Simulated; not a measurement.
# Ti4O6, PBEsol: a self-consistent calculation at fixed positions

Program: an electronic-structure code (development build), plane waves with its own PAW datasets. The cell is strained, with displaced atoms. It was generated, and needn't be a real material.

## Input

Lengths are in Å, energies in eV and positions fractional. Keys for the starting density, mixing and convergence are left out.

```yaml
crystal:
  lattice:
    - [5.56305417, 0.05616904, -0.02455923]
    - [3.09070496, 4.64763194, 0.06926334]
    - [3.04108652, 1.74080734, 4.32753876]
  atoms:
    - { symbol: Ti, position: [0.08793075, 0.1173326, 0.09632989], spin: 1.0 }
    - { symbol: Ti, position: [0.39052021, 0.39598094, 0.41082879], spin: 1.0 }
    - { symbol: Ti, position: [0.91066082, 0.8930796, 0.89646852], spin: 1.0 }
    - { symbol: Ti, position: [0.63830024, 0.5818563, 0.58684942], spin: 1.0 }
    - { symbol: O, position: [0.68299426, 0.79433529, 0.24489852], spin: 0.0 }
    - { symbol: O, position: [0.23997134, 0.71259681, 0.80619095], spin: 0.0 }
    - { symbol: O, position: [0.79689117, 0.25168521, 0.71245591], spin: 0.0 }
    - { symbol: O, position: [0.29812853, 0.19133299, 0.7662818], spin: 0.0 }
    - { symbol: O, position: [0.7652616, 0.28129834, 0.21676526], spin: 0.0 }
    - { symbol: O, position: [0.19965035, 0.76111639, 0.30295289], spin: 0.0 }
kpoints:
  mp_grid: { grid: [4, 4, 4], shift: [0.0, 0.0, 0.0] }
magnetization:
  spin_polarized: true
scf:
  occupations: { method: fermi_dirac }
hamiltonian:
  pseudopotentials: { kind: paw }
  xc: pbesol
basis:
  ecutwfc: 420
```

## Result

- Free energy: -13246.6806 eV per cell, -1324.6681 eV per atom (its zero depends on the PAW datasets)
- Energy extrapolated to zero smearing: -13246.6288 eV per cell
- Valence electrons: 84
- k-points at the start of the run: 36
- Spin: collinear, with every site's spin moment under 0.01 μB

Electrons near each atom are the smooth valence density's integral over a sphere (radii in Å: Ti 1.40, O 0.95). The spheres may overlap, only waves up to 11 Å⁻¹ are summed, and the values aren't ionic charges.

| Atom | Electrons |
|---|---|
| Ti 1 | 16.16 |
| Ti 2 | 14.47 |
| Ti 3 | 15.55 |
| Ti 4 | 15.15 |
| O 5 | 6.26 |
| O 6 | 6.24 |
| O 7 | 6.56 |
| O 8 | 6.36 |
| O 9 | 6.40 |
| O 10 | 6.21 |

Long-wave Fourier components of the smooth valence density, as its integral over the cell times exp(-iG·r), in electrons:

| h k l | d, Å | Re | Im |
|---|---|---|---|
| 1 1 1 | 4.683 | -0.95 | -0.11 |
| 1 0 0 | 4.343 | 2.90 | 1.01 |
| 0 0 1 | 4.309 | -0.07 | 0.10 |
| 0 1 0 | 4.264 | 0.15 | -1.35 |
| 0 1 1 | 3.860 | 20.8 | 0.25 |
| 1 1 0 | 3.813 | 18.2 | -1.56 |
| 1 0 1 | 3.739 | 19.5 | -0.45 |
| 1 2 1 | 2.777 | -30.8 | -1.74 |
| 2 1 1 | 2.772 | -30.0 | 0.08 |
| 1 1 2 | 2.772 | -29.7 | 2.36 |
| 1 0 -1 | 2.652 | 17.6 | -2.26 |
| 1 -1 0 | 2.606 | 16.4 | -1.59 |
| 0 1 -1 | 2.577 | 17.8 | 0.11 |
| 1 2 2 | 2.408 | -1.67 | 1.49 |

This state isn't known to be the ground state.
